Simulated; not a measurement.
# Y6Ge6Br4, a composed functional: a self-consistent calculation at fixed positions

Program: an electronic-structure code (development build), plane waves with its own PAW datasets. The cell is a known structure type with other elements put in, then strained and with its atoms displaced. It was generated, and needn't be a real material.

## Input

Lengths are in Å, energies in eV and positions fractional. Keys for the starting density, mixing and convergence are left out.

```yaml
crystal:
  lattice:
    - [-0.084074, 4.15148, -0.054367]
    - [9.099075, -2.256683, 0.004589]
    - [1.50139, 0.106133, -10.357463]
  atoms:
    - { symbol: "Y", position: [0.648135, 0.33764, 0.86288] }
    - { symbol: "Y", position: [0.319586, 0.640419, 0.147695] }
    - { symbol: Ge, position: [0.105837, 0.177573, 0.722175] }
    - { symbol: Ge, position: [0.901593, 0.820212, 0.265875] }
    - { symbol: "Y", position: [0.460118, 0.941432, 0.840987] }
    - { symbol: "Y", position: [0.529315, 0.047426, 0.164351] }
    - { symbol: "Y", position: [0.369225, 0.767347, 0.494047] }
    - { symbol: "Y", position: [0.65342, 0.240994, 0.506532] }
    - { symbol: Ge, position: [0.986864, 0.941239, 0.613492] }
    - { symbol: Ge, position: [0.018248, 0.044633, 0.385242] }
    - { symbol: Br, position: [0.297627, 0.596769, 0.875516] }
    - { symbol: Br, position: [0.682384, 0.394463, 0.126317] }
    - { symbol: Ge, position: [0.059207, 0.130042, 0.966697] }
    - { symbol: Ge, position: [0.920979, 0.865886, 0.040277] }
    - { symbol: Br, position: [0.796091, 0.556439, 0.610766] }
    - { symbol: Br, position: [0.229758, 0.451283, 0.397592] }
kpoints:
  mp_grid: { grid: [5, 2, 2], shift: [0.0, 0.0, 0.5] }
magnetization:
  spin_polarized: false
scf:
  occupations: { method: fermi_dirac }
  lower_state_search: "off"
hamiltonian:
  pseudopotentials: { kind: paw }
  xc:
    exchange: { pbe: { weight: 1.0, kappa: 1.181, mu: 0.2157 } }
    correlation: { pbe: { weight: 1.0, beta: 0.0849 } }
basis:
  ecutwfc: 420
```

## Result

- Free energy: -59968.1668 eV per cell, -3748.0104 eV per atom (its zero depends on the PAW datasets)
- Energy extrapolated to zero smearing: -59968.0749 eV per cell
- Valence electrons: 178
- k-points at the start of the run: 10
- Spin: not polarised

Electrons near each atom are the smooth valence density's integral over a sphere (radii in Å: Y 1.40, Ge 1.40, Br 1.40). The spheres may overlap, only waves up to 11 Å⁻¹ are summed, and the values aren't ionic charges.

| Atom | Electrons |
|---|---|
| Y 1 | 8.86 |
| Y 2 | 8.83 |
| Ge 3 | 13.08 |
| Ge 4 | 13.18 |
| Y 5 | 8.90 |
| Y 6 | 8.92 |
| Y 7 | 8.81 |
| Y 8 | 8.79 |
| Ge 9 | 13.03 |
| Ge 10 | 13.02 |
| Br 11 | 6.13 |
| Br 12 | 6.16 |
| Ge 13 | 13.24 |
| Ge 14 | 13.27 |
| Br 15 | 6.17 |
| Br 16 | 6.19 |

Long-wave Fourier components of the smooth valence density, as its integral over the cell times exp(-iG·r), in electrons:

| h k l | d, Å | Re | Im |
|---|---|---|---|
| 0 0 1 | 10.351 | 4.36 | -1.13 |
| 0 1 0 | 8.954 | 41.6 | 1.28 |
| 0 1 1 | 7.324 | 22.3 | -0.73 |
| 0 1 -1 | 6.328 | -21.6 | -0.41 |
| 0 0 2 | 5.176 | 9.44 | -2.40 |
| 0 1 2 | 4.796 | 15.6 | -1.58 |
| 0 2 0 | 4.477 | 4.13 | 2.05 |
| 0 2 1 | 4.348 | 5.19 | -2.87 |
| 0 1 -2 | 4.221 | -10.4 | -0.93 |
| 1 -1 0 | 4.080 | 30.1 | -0.68 |
| 1 0 0 | 4.003 | 29.8 | -0.41 |
| 0 2 -1 | 3.906 | -6.05 | 1.24 |
| 1 0 1 | 3.809 | 1.61 | 0.55 |
| 1 -1 -1 | 3.806 | 0.05 | 1.24 |

This state isn't known to be the ground state.
